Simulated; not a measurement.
# Nb12Mn12Ge12, a composed functional: a self-consistent calculation at fixed positions

Program: an electronic-structure code (development build), plane waves with its own PAW datasets. The cell is disordered. It was generated, and needn't be a real material.

## Input

Lengths are in Å, energies in eV and positions fractional. Keys for the starting density, mixing and convergence are left out.

```yaml
crystal:
  lattice:
    - [7.561671, -0.424397, 1.693986]
    - [0.529722, 8.243204, 0.783944]
    - [-1.081097, 1.172952, 9.245208]
  atoms:
    - { symbol: Nb, position: [0.016522, 0.685526, 0.877937] }
    - { symbol: Nb, position: [0.376913, 0.933639, 0.295587] }
    - { symbol: Nb, position: [0.902804, 0.073799, 0.646136] }
    - { symbol: Nb, position: [0.384532, 0.553285, 0.357754] }
    - { symbol: Nb, position: [0.710475, 0.87299, 0.896084] }
    - { symbol: Nb, position: [0.290058, 0.280436, 0.629581] }
    - { symbol: Nb, position: [0.676141, 0.431972, 0.672214] }
    - { symbol: Nb, position: [0.587463, 0.551904, 0.929939] }
    - { symbol: Nb, position: [0.398664, 0.657403, 0.626461] }
    - { symbol: Nb, position: [0.23211, 0.93627, 0.707735] }
    - { symbol: Nb, position: [0.994867, 0.878798, 0.372752] }
    - { symbol: Nb, position: [0.797425, 0.753421, 0.638886] }
    - { symbol: Mn, position: [0.173293, 0.115904, 0.444342] }
    - { symbol: Mn, position: [0.992647, 0.148215, 0.158037] }
    - { symbol: Mn, position: [0.931849, 0.372841, 0.885345] }
    - { symbol: Mn, position: [0.243974, 0.663878, 0.104678] }
    - { symbol: Mn, position: [0.079154, 0.536258, 0.651425] }
    - { symbol: Mn, position: [0.760799, 0.367246, 0.138042] }
    - { symbol: Mn, position: [0.878036, 0.62962, 0.187903] }
    - { symbol: Mn, position: [0.347175, 0.348668, 0.886449] }
    - { symbol: Mn, position: [0.705581, 0.434638, 0.388467] }
    - { symbol: Mn, position: [0.718614, 0.932245, 0.217128] }
    - { symbol: Mn, position: [0.49667, 0.223826, 0.350187] }
    - { symbol: Mn, position: [0.536299, 0.172411, 0.092923] }
    - { symbol: Ge, position: [0.597698, 0.169948, 0.590113] }
    - { symbol: Ge, position: [0.990309, 0.331616, 0.327082] }
    - { symbol: Ge, position: [0.52943, 0.751294, 0.133545] }
    - { symbol: Ge, position: [0.066169, 0.438632, 0.084354] }
    - { symbol: Ge, position: [0.393832, 0.970445, 0.925585] }
    - { symbol: Ge, position: [0.000292, 0.085312, 0.895834] }
    - { symbol: Ge, position: [0.715877, 0.179796, 0.869641] }
    - { symbol: Ge, position: [0.03238, 0.8819, 0.097727] }
    - { symbol: Ge, position: [0.788955, 0.124568, 0.380084] }
    - { symbol: Ge, position: [0.26294, 0.259123, 0.19756] }
    - { symbol: Ge, position: [0.55463, 0.929228, 0.513752] }
    - { symbol: Ge, position: [0.053629, 0.571378, 0.39326] }
kpoints:
  mp_grid: { grid: [3, 3, 2], shift: [0.5, 0.5, 0.5] }
magnetization:
  spin_polarized: false
scf:
  occupations: { method: fermi_dirac, width: 0.1005 }
  lower_state_search: "off"
hamiltonian:
  pseudopotentials: { kind: paw }
  xc: { exchange: b88, correlation: lda }
basis:
  ecutwfc: 420
```

## Result

- Free energy: -154603.0720 eV per cell, -4294.5298 eV per atom (its zero depends on the PAW datasets)
- Energy extrapolated to zero smearing: -154602.2699 eV per cell
- Valence electrons: 504
- k-points at the start of the run: 9
- Spin: not polarised

Electrons near each atom are the smooth valence density's integral over a sphere (radii in Å: Nb 1.40, Mn 1.40, Ge 1.40). The spheres may overlap, only waves up to 11 Å⁻¹ are summed, and the values aren't ionic charges.

| Atom | Electrons |
|---|---|
| Nb 1 | 11.44 |
| Nb 2 | 11.48 |
| Nb 3 | 11.62 |
| Nb 4 | 11.43 |
| Nb 5 | 11.67 |
| Nb 6 | 11.36 |
| Nb 7 | 11.54 |
| Nb 8 | 11.28 |
| Nb 9 | 11.38 |
| Nb 10 | 11.49 |
| Nb 11 | 11.60 |
| Nb 12 | 11.50 |
| Mn 13 | 14.96 |
| Mn 14 | 15.07 |
| Mn 15 | 14.81 |
| Mn 16 | 14.66 |
| Mn 17 | 14.64 |
| Mn 18 | 14.81 |
| Mn 19 | 14.80 |
| Mn 20 | 14.28 |
| Mn 21 | 14.77 |
| Mn 22 | 14.69 |
| Mn 23 | 14.96 |
| Mn 24 | 14.73 |
| Ge 25 | 13.65 |
| Ge 26 | 13.86 |
| Ge 27 | 13.54 |
| Ge 28 | 13.88 |
| Ge 29 | 13.04 |
| Ge 30 | 13.50 |
| Ge 31 | 13.58 |
| Ge 32 | 13.53 |
| Ge 33 | 13.73 |
| Ge 34 | 13.58 |
| Ge 35 | 13.49 |
| Ge 36 | 13.46 |

Long-wave Fourier components of the smooth valence density, as its integral over the cell times exp(-iG·r), in electrons:

| h k l | d, Å | Re | Im |
|---|---|---|---|
| 0 0 1 | 9.134 | 14.8 | -46.6 |
| 0 1 0 | 8.112 | 8.16 | -42.5 |
| 1 0 0 | 7.725 | 21.5 | 22.1 |
| 0 1 1 | 6.810 | -14.9 | 7.15 |
| 1 0 1 | 6.186 | 17.2 | -6.56 |
| 1 0 -1 | 5.647 | 13.0 | 12.9 |
| 1 1 0 | 5.618 | -8.37 | 12.7 |
| 1 -1 0 | 5.570 | -31.3 | 4.58 |
| 0 1 -1 | 5.521 | 1.08 | 8.84 |
| 1 1 1 | 5.312 | -4.64 | -0.70 |
| 1 -1 -1 | 4.926 | -5.22 | -1.64 |
| 1 -1 1 | 4.602 | 2.13 | 17.1 |
| 0 0 2 | 4.567 | -10.9 | -4.05 |
| 0 1 2 | 4.389 | 41.0 | 8.03 |

This state isn't known to be the ground state.
